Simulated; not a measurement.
# CH4, r2SCAN: a self-consistent calculation at fixed positions

Program: an electronic-structure code (development build), plane waves with its own PAW datasets. The system is an isolated atom, molecule or cluster in a periodic box.

## Input

Lengths are in Å, energies in eV and positions fractional. Keys for the starting density, mixing and convergence are left out.

```yaml
crystal:
  lattice:
    - [9.972595, 0.0, 0.0]
    - [0.0, 9.912046, 0.0]
    - [0.0, 0.0, 10.011095]
  atoms:
    - { symbol: C, position: [0.46942333, 0.525372266, 0.517859337] }
    - { symbol: H, position: [0.457521533, 0.565015176, 0.417027658] }
    - { symbol: H, position: [0.433843183, 0.42119493, 0.519807146] }
    - { symbol: H, position: [0.418637603, 0.57880507, 0.582972342] }
    - { symbol: H, position: [0.581362397, 0.521707471, 0.546427424] }
kpoints:
  mp_grid: { grid: [1, 1, 1], shift: [0.0, 0.0, 0.0] }
magnetization:
  spin_polarized: false
scf:
  occupations: { method: fermi_dirac, width: 0.0204 }
  lower_state_search: "off"
hamiltonian:
  pseudopotentials: { kind: paw }
  xc: r2scan
basis:
  ecutwfc: 500
```

## Result

- Free energy: -316.3944 eV per cell, -63.2789 eV per atom (its zero depends on the PAW datasets)
- Energy extrapolated to zero smearing: -316.3944 eV per cell
- Valence electrons: 8
- k-points at the start of the run: 1
- Spin: not polarised

Electrons near each atom are the smooth valence density's integral over a sphere (radii in Å: C 1.06, H 0.66). The spheres may overlap, only waves up to 11 Å⁻¹ are summed, and the values aren't ionic charges.

| Atom | Electrons |
|---|---|
| C 1 | 4.66 |
| H 2 | 0.87 |
| H 3 | 0.87 |
| H 4 | 1.03 |
| H 5 | 0.80 |

Long-wave Fourier components of the smooth valence density, as its integral over the cell times exp(-iG·r), in electrons:

| h k l | d, Å | Re | Im |
|---|---|---|---|
| 0 0 1 | 10.011 | -7.34 | 0.82 |
| 1 0 0 | 9.973 | -7.24 | -1.36 |
| 0 1 0 | 9.912 | -7.30 | 1.11 |
| 1 0 1 | 7.065 | 6.76 | 0.53 |
| 1 0 -1 | 7.065 | 6.56 | 1.93 |
| 0 1 1 | 7.044 | 6.62 | -1.71 |
| 0 1 -1 | 7.044 | 6.79 | -0.22 |
| 1 1 0 | 7.030 | 6.79 | 0.18 |
| 1 -1 0 | 7.030 | 6.43 | 2.20 |
| 1 1 1 | 5.753 | -6.24 | 0.47 |
| 1 1 -1 | 5.753 | -6.21 | -0.87 |
| 1 -1 1 | 5.753 | -6.09 | -1.35 |
| 1 -1 -1 | 5.753 | -5.81 | -2.57 |
| 0 0 2 | 5.005 | 5.68 | -1.40 |

This state isn't known to be the ground state.
